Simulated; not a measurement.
# AgCd, PBE: a self-consistent calculation at fixed positions

Program: an electronic-structure code (development build), plane waves with its own PAW datasets. The cell is strained, with displaced atoms. It was generated, and needn't be a real material.

## Input

Lengths are in Å, energies in eV and positions fractional. Keys for the starting density, mixing and convergence are left out.

```yaml
crystal:
  lattice:
    - [3.396969, 0.044801, 0.181847]
    - [0.044801, 3.371966, 0.058739]
    - [0.181847, 0.058739, 3.339838]
  atoms:
    - { symbol: Ag, position: [0.060139, 0.04955, 0.91752] }
    - { symbol: Cd, position: [0.543889, 0.530377, 0.514974] }
kpoints:
  mp_grid: { grid: [5, 5, 5], shift: [0.0, 0.0, 0.5] }
magnetization:
  spin_polarized: false
scf:
  occupations: { method: fermi_dirac, width: 0.0434 }
  lower_state_search: "off"
hamiltonian:
  pseudopotentials: { kind: paw }
  xc: pbe
basis:
  ecutwfc: 420
```

## Result

- Free energy: -15844.8462 eV per cell, -7922.4231 eV per atom (its zero depends on the PAW datasets)
- Energy extrapolated to zero smearing: -15844.8441 eV per cell
- Valence electrons: 39
- k-points at the start of the run: 63
- Spin: not polarised

Electrons near each atom are the smooth valence density's integral over a sphere (radii in Å: Ag 1.40, Cd 1.40). The spheres may overlap, only waves up to 11 Å⁻¹ are summed, and the values aren't ionic charges.

| Atom | Electrons |
|---|---|
| Ag 1 | 18.12 |
| Cd 2 | 18.82 |

Long-wave Fourier components of the smooth valence density, as its integral over the cell times exp(-iG·r), in electrons:

| h k l | d, Å | Re | Im |
|---|---|---|---|
| 1 0 0 | 3.381 | -1.23 | -1.12 |
| 0 1 0 | 3.370 | -1.21 | -1.45 |
| 0 0 1 | 3.324 | -2.54 | 8.08 |
| 1 0 1 | 2.508 | 21.6 | -2.71 |
| 1 1 0 | 2.416 | 18.1 | -11.7 |
| 0 1 1 | 2.406 | 21.0 | -1.03 |
| 1 -1 0 | 2.359 | 21.1 | -1.61 |
| 0 1 -1 | 2.328 | 17.6 | -8.45 |
| 1 0 -1 | 2.253 | 16.4 | -9.46 |
| 1 1 1 | 2.054 | 0.45 | 3.60 |
| 1 -1 1 | 1.972 | -1.56 | 5.20 |
| 1 -1 -1 | 1.879 | -2.15 | -4.30 |
| 1 1 -1 | 1.867 | -5.19 | -4.00 |
| 2 0 0 | 1.691 | 10.9 | -8.22 |

This state isn't known to be the ground state.
